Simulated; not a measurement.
# ZrRb2Cl6, a composed functional: a self-consistent calculation at fixed positions

Program: an electronic-structure code (development build), plane waves with its own PAW datasets. The cell is strained, with displaced atoms. It was generated, and needn't be a real material.

## Input

Lengths are in Å, energies in eV and positions fractional. Keys for the starting density, mixing and convergence are left out.

```yaml
crystal:
  lattice:
    - [-0.003278, 5.159277, 5.143083]
    - [5.121023, 0.009394, 5.130411]
    - [5.121519, 5.1471, 0.008899]
  atoms:
    - { symbol: Zr, position: [0.011358, 0.013339, 0.998336] }
    - { symbol: Rb, position: [0.270421, 0.244524, 0.243503] }
    - { symbol: Rb, position: [0.746991, 0.752325, 0.775696] }
    - { symbol: Cl, position: [0.746045, 0.242942, 0.248847] }
    - { symbol: Cl, position: [0.249066, 0.766102, 0.255618] }
    - { symbol: Cl, position: [0.268532, 0.720459, 0.813] }
    - { symbol: Cl, position: [0.781841, 0.216407, 0.758271] }
    - { symbol: Cl, position: [0.251712, 0.254137, 0.750717] }
    - { symbol: Cl, position: [0.770737, 0.762466, 0.224971] }
kpoints:
  mp_grid: { grid: [3, 3, 3], shift: [0.0, 0.0, 0.5] }
magnetization:
  spin_polarized: false
scf:
  occupations: { method: fermi_dirac, width: 0.0432 }
  lower_state_search: "off"
hamiltonian:
  pseudopotentials: { kind: paw }
  xc:
    exchange: { pbe: { weight: 1.0, kappa: 1.106, mu: 0.1194 } }
    correlation: { pbe: { weight: 1.0, beta: 0.0535 } }
basis:
  ecutwfc: 420
```

## Result

- Free energy: -16923.5216 eV per cell, -1880.3913 eV per atom (its zero depends on the PAW datasets)
- Energy extrapolated to zero smearing: -16923.5216 eV per cell
- Valence electrons: 72
- k-points at the start of the run: 14
- Spin: not polarised

Electrons near each atom are the smooth valence density's integral over a sphere (radii in Å: Zr 1.40, Rb 1.40, Cl 1.28). The spheres may overlap, only waves up to 11 Å⁻¹ are summed, and the values aren't ionic charges.

| Atom | Electrons |
|---|---|
| Zr 1 | 9.97 |
| Rb 2 | 7.44 |
| Rb 3 | 7.44 |
| Cl 4 | 6.22 |
| Cl 5 | 6.21 |
| Cl 6 | 6.23 |
| Cl 7 | 6.24 |
| Cl 8 | 6.22 |
| Cl 9 | 6.22 |

Long-wave Fourier components of the smooth valence density, as the integral over the cell of the density times exp(-iG·r), in electrons:

| h k l | d, Å | Re | Im |
|---|---|---|---|
| 1 0 0 | 5.940 | 9.52 | -0.76 |
| 1 1 1 | 5.935 | 10.6 | -1.51 |
| 0 0 1 | 5.921 | 14.3 | -0.45 |
| 0 1 0 | 5.920 | 11.1 | -0.69 |
| 1 0 1 | 5.149 | 6.51 | 0.03 |
| 1 1 0 | 5.132 | 6.97 | 0.88 |
| 0 1 1 | 5.123 | 7.07 | 1.28 |
| 2 1 1 | 3.642 | 7.89 | -1.95 |
| 1 -1 0 | 3.632 | 8.90 | 1.98 |
| 1 1 2 | 3.631 | 9.29 | 1.35 |
| 0 1 -1 | 3.627 | 7.89 | 2.90 |
| 1 0 -1 | 3.627 | 8.52 | -1.00 |
| 1 2 1 | 3.624 | 8.06 | -1.89 |
| 2 0 1 | 3.107 | 2.68 | 0.24 |

This state isn't known to be the ground state.
